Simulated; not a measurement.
# Bi2Zn2Cl2S4, a composed functional: a self-consistent calculation at fixed positions

Program: an electronic-structure code (development build), plane waves with its own PAW datasets. The cell is a known structure type with other elements put in, then strained and with its atoms displaced. It was generated, and needn't be a real material.

## Input

Lengths are in Å, energies in eV and positions fractional. Keys for the starting density, mixing and convergence are left out.

```yaml
crystal:
  lattice:
    - [-0.069323, 3.866885, 0.006332]
    - [6.51092, -2.045556, 0.006948]
    - [0.163695, -0.018216, -8.920531]
  atoms:
    - { symbol: Bi, position: [0.256413, 0.590177, 0.30877] }
    - { symbol: Bi, position: [0.723747, 0.437614, 0.700871] }
    - { symbol: Zn, position: [0.007532, 0.007733, 0.485194] }
    - { symbol: Zn, position: [0.997916, 0.009992, 0.004408] }
    - { symbol: Cl, position: [0.613985, 0.23742, 0.060723] }
    - { symbol: Cl, position: [0.327798, 0.733599, 0.93453] }
    - { symbol: S, position: [0.913704, 0.822931, 0.251785] }
    - { symbol: S, position: [0.088825, 0.174834, 0.736978] }
    - { symbol: S, position: [0.354749, 0.705291, 0.56126] }
    - { symbol: S, position: [0.6502, 0.270415, 0.460816] }
kpoints:
  mp_grid: { grid: [3, 2, 1], shift: [0, 0, 0] }
magnetization:
  spin_polarized: false
scf:
  occupations: { method: fermi_dirac }
hamiltonian:
  pseudopotentials: { kind: paw }
  xc:
    exchange: pbe
    correlation: pbe
    exx: { coeff: 0.499, omega: 0.216 }
basis:
  ecutwfc: 420
```

## Result

The hybrid ran on the mesh above. Its free energy and density were then corrected to a 5×3×2 mesh, by adding the change that a PBE run showed between the two meshes.

- Free energy: -37226.4700 eV per cell, -3722.6470 eV per atom (its zero depends on the PAW datasets)
- Valence electrons: 92
- k-points at the start of the run: 4
- Spin: not polarised

Electrons near each atom are the smooth valence density's integral over a sphere (radii in Å: Bi 1.40, Zn 1.40, Cl 1.28, S 1.32). The spheres may overlap, only waves up to 11 Å⁻¹ are summed, and the values aren't ionic charges.

| Atom | Electrons |
|---|---|
| Bi 1 | 12.86 |
| Bi 2 | 12.77 |
| Zn 3 | 10.99 |
| Zn 4 | 10.88 |
| Cl 5 | 6.26 |
| Cl 6 | 6.22 |
| S 7 | 5.54 |
| S 8 | 5.44 |
| S 9 | 5.45 |
| S 10 | 5.46 |

Long-wave Fourier components of the smooth valence density, as its integral over the cell times exp(-iG·r), in electrons:

| h k l | d, Å | Re | Im |
|---|---|---|---|
| 0 0 1 | 8.921 | -7.92 | -0.14 |
| 0 1 0 | 6.472 | 1.62 | 0.55 |
| 0 1 1 | 5.281 | 19.3 | -3.41 |
| 0 1 -1 | 5.198 | -2.79 | 2.51 |
| 0 0 2 | 4.460 | 8.65 | 1.03 |
| 1 -1 0 | 3.740 | 5.89 | -0.63 |
| 0 1 2 | 3.702 | 18.6 | -2.14 |
| 1 0 0 | 3.668 | 12.7 | -1.50 |
| 0 1 -2 | 3.644 | 35.1 | -3.18 |
| 1 -1 -1 | 3.459 | -8.55 | -1.26 |
| 1 -1 1 | 3.439 | 8.52 | 0.33 |
| 1 0 1 | 3.394 | -9.94 | -1.85 |
| 1 0 -1 | 3.391 | 8.43 | 2.20 |
| 0 2 0 | 3.236 | 10.2 | -5.98 |

This state isn't known to be the ground state.
